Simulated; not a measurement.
# Co2S2Nb, a composed functional: a self-consistent calculation at fixed positions

Program: an electronic-structure code (development build), plane waves with its own PAW datasets. The cell is a known structure type with other elements put in, at an estimated volume. It was generated, and needn't be a real material.

## Input

Lengths are in Å, energies in eV and positions fractional. Keys for the starting density, mixing and convergence are left out.

```yaml
crystal:
  lattice:
    - [3.25528971, 0.0, 0.0]
    - [-1.62764536, 2.81916626, 0.0]
    - [0.0, 0.0, 8.51115407]
  atoms:
    - { symbol: Co, position: [0.3333, 0.6667, 0.141], spin: 3.0 }
    - { symbol: Co, position: [0.6667, 0.3333, 0.859], spin: 3.0 }
    - { symbol: S, position: [0.3333, 0.6667, 0.667], spin: 0.0 }
    - { symbol: S, position: [0.6667, 0.3333, 0.333], spin: 0.0 }
    - { symbol: Nb, position: [0.0, 0.0, 0.0], spin: 1.0 }
kpoints:
  mp_grid: { grid: [6, 6, 2], shift: [0, 0, 0] }
magnetization:
  spin_polarized: true
scf:
  occupations: { method: fermi_dirac, width: 0.0496 }
hamiltonian:
  pseudopotentials: { kind: paw }
  xc: { preset: r2scan0, exx: 0.257 }
basis:
  ecutwfc: 500
```

## Result

- Free energy: -16626.1778 eV per cell, -3325.2356 eV per atom (its zero depends on the PAW datasets)
- Energy extrapolated to zero smearing: -16626.1768 eV per cell
- Valence electrons: 59
- k-points at the start of the run: 26
- Spin: collinear
- Total spin moment of the cell: about 1.0 μB

Electrons near each atom are the smooth valence density's integral over a sphere (radii in Å: Co 1.39, S 1.32, Nb 1.40). The spheres may overlap, only waves up to 11 Å⁻¹ are summed, and the values aren't ionic charges. The spin moments are the program's own, from other spheres that don't overlap.

| Atom | Electrons | Spin moment, μB |
|---|---|---|
| Co 1 | 17.49 | 1.33 |
| Co 2 | 17.49 | 1.33 |
| S 3 | 5.11 | -0.45 |
| S 4 | 5.11 | -0.45 |
| Nb 5 | 12.28 | -0.34 |

Long-wave Fourier components of the smooth valence density, as its integral over the cell times exp(-iG·r), in electrons:

| h k l | d, Å | Re | Im |
|---|---|---|---|
| 0 0 1 | 8.511 | 27.0 | 0.00 |
| 0 0 2 | 4.256 | -0.51 | 0.00 |
| 0 0 3 | 2.837 | -10.5 | 0.00 |
| 0 1 0 | 2.819 | -8.22 | 0.00 |
| 1 0 0 | 2.819 | -8.22 | 0.00 |
| 1 -1 0 | 2.819 | -8.23 | 0.00 |
| 0 1 1 | 2.676 | 12.2 | 0.00 |
| 0 1 -1 | 2.676 | -13.5 | 0.00 |
| 1 0 1 | 2.676 | -13.5 | 0.00 |
| 1 0 -1 | 2.676 | 12.2 | 0.00 |
| 1 -1 1 | 2.676 | 12.1 | 0.00 |
| 1 -1 -1 | 2.676 | -13.5 | 0.00 |
| 0 1 2 | 2.350 | 28.4 | 0.00 |
| 0 1 -2 | 2.350 | -12.9 | 0.00 |

This state isn't known to be the ground state. A hybrid can settle in a wrong state on a partly filled d or f shell, so these values are doubtful.
